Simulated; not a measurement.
# Fe4Cl4O4, r2SCAN: a self-consistent calculation at fixed positions

Program: an electronic-structure code (development build), plane waves with its own PAW datasets. The cell matches entry 1010645 of the Crystallography Open Database, at 1.039 times its volume per atom.

## Input

Lengths are in Å, energies in eV and positions fractional. Keys for the starting density, mixing and convergence are left out.

```yaml
crystal:
  lattice:
    - [3.7983487, 0.0, 0.0]
    - [0.0, 7.74863134, 0.0]
    - [0.0, 0.0, 6.6850937]
  atoms:
    - { symbol: Fe, position: [0.0, 0.097, 0.25], spin: 4.0 }
    - { symbol: Fe, position: [0.0, 0.097, 0.75], spin: -4.0 }
    - { symbol: Fe, position: [0.5, 0.903, 0.0], spin: 4.0 }
    - { symbol: Fe, position: [0.5, 0.903, 0.5], spin: -4.0 }
    - { symbol: Cl, position: [0.0, 0.305, 0.0], spin: 0.0 }
    - { symbol: Cl, position: [0.0, 0.305, 0.5], spin: 0.0 }
    - { symbol: Cl, position: [0.5, 0.695, 0.25], spin: 0.0 }
    - { symbol: Cl, position: [0.5, 0.695, 0.75], spin: 0.0 }
    - { symbol: O, position: [0.0, 0.917, 0.0], spin: 0.0 }
    - { symbol: O, position: [0.0, 0.917, 0.5], spin: 0.0 }
    - { symbol: O, position: [0.5, 0.083, 0.25], spin: 0.0 }
    - { symbol: O, position: [0.5, 0.083, 0.75], spin: 0.0 }
kpoints:
  mp_grid: { grid: [5, 3, 3], shift: [0.0, 0.5, 0.0] }
magnetization:
  spin_polarized: true
scf:
  occupations: { method: fermi_dirac, width: 0.0206 }
hamiltonian:
  pseudopotentials: { kind: paw }
  xc: r2scan
basis:
  ecutwfc: 500
```

## Result

- Free energy: -24556.7146 eV per cell, -2046.3929 eV per atom (its zero depends on the PAW datasets)
- Energy extrapolated to zero smearing: -24556.7146 eV per cell
- Valence electrons: 116
- k-points at the start of the run: 15
- Spin: collinear
- Total spin moment of the cell: about 0.0 μB

Electrons near each atom are the smooth valence density's integral over a sphere (radii in Å: Fe 1.40, Cl 1.28, O 0.95). The spheres may overlap, only waves up to 11 Å⁻¹ are summed, and the values aren't ionic charges. The spin moments are the program's own, from other spheres that don't overlap.

| Atom | Electrons | Spin moment, μB |
|---|---|---|
| Fe 1 | 15.80 | 3.71 |
| Fe 2 | 15.80 | -3.71 |
| Fe 3 | 15.80 | 3.71 |
| Fe 4 | 15.80 | -3.71 |
| Cl 5 | 6.28 | -0.01 |
| Cl 6 | 6.28 | 0.01 |
| Cl 7 | 6.28 | -0.01 |
| Cl 8 | 6.28 | 0.01 |
| O 9 | 5.76 | 0.26 |
| O 10 | 5.76 | -0.26 |
| O 11 | 5.76 | 0.26 |
| O 12 | 5.76 | -0.26 |

Long-wave Fourier components of the smooth valence density, as its integral over the cell times exp(-iG·r), in electrons:

| h k l | d, Å | Re | Im |
|---|---|---|---|
| 0 1 0 | 7.749 | 60.2 | 0.00 |
| 0 2 0 | 3.874 | 13.0 | 0.00 |
| 1 1 0 | 3.411 | 0.00 | -33.0 |
| 1 -1 0 | 3.411 | 0.00 | 33.0 |
| 0 1 2 | 3.069 | 0.00 | 21.2 |
| 0 1 -2 | 3.069 | 0.00 | 21.2 |
| 1 2 0 | 2.712 | 0.00 | -17.9 |
| 1 -2 0 | 2.712 | 0.00 | 17.9 |
| 0 3 0 | 2.583 | -1.09 | 0.00 |
| 0 2 2 | 2.531 | 0.00 | 58.1 |
| 0 2 -2 | 2.531 | 0.00 | 58.1 |
| 1 0 2 | 2.509 | -14.0 | 0.00 |
| 1 0 -2 | 2.509 | -14.0 | 0.00 |
| 1 1 2 | 2.387 | -21.7 | 0.00 |

This state isn't known to be the ground state.
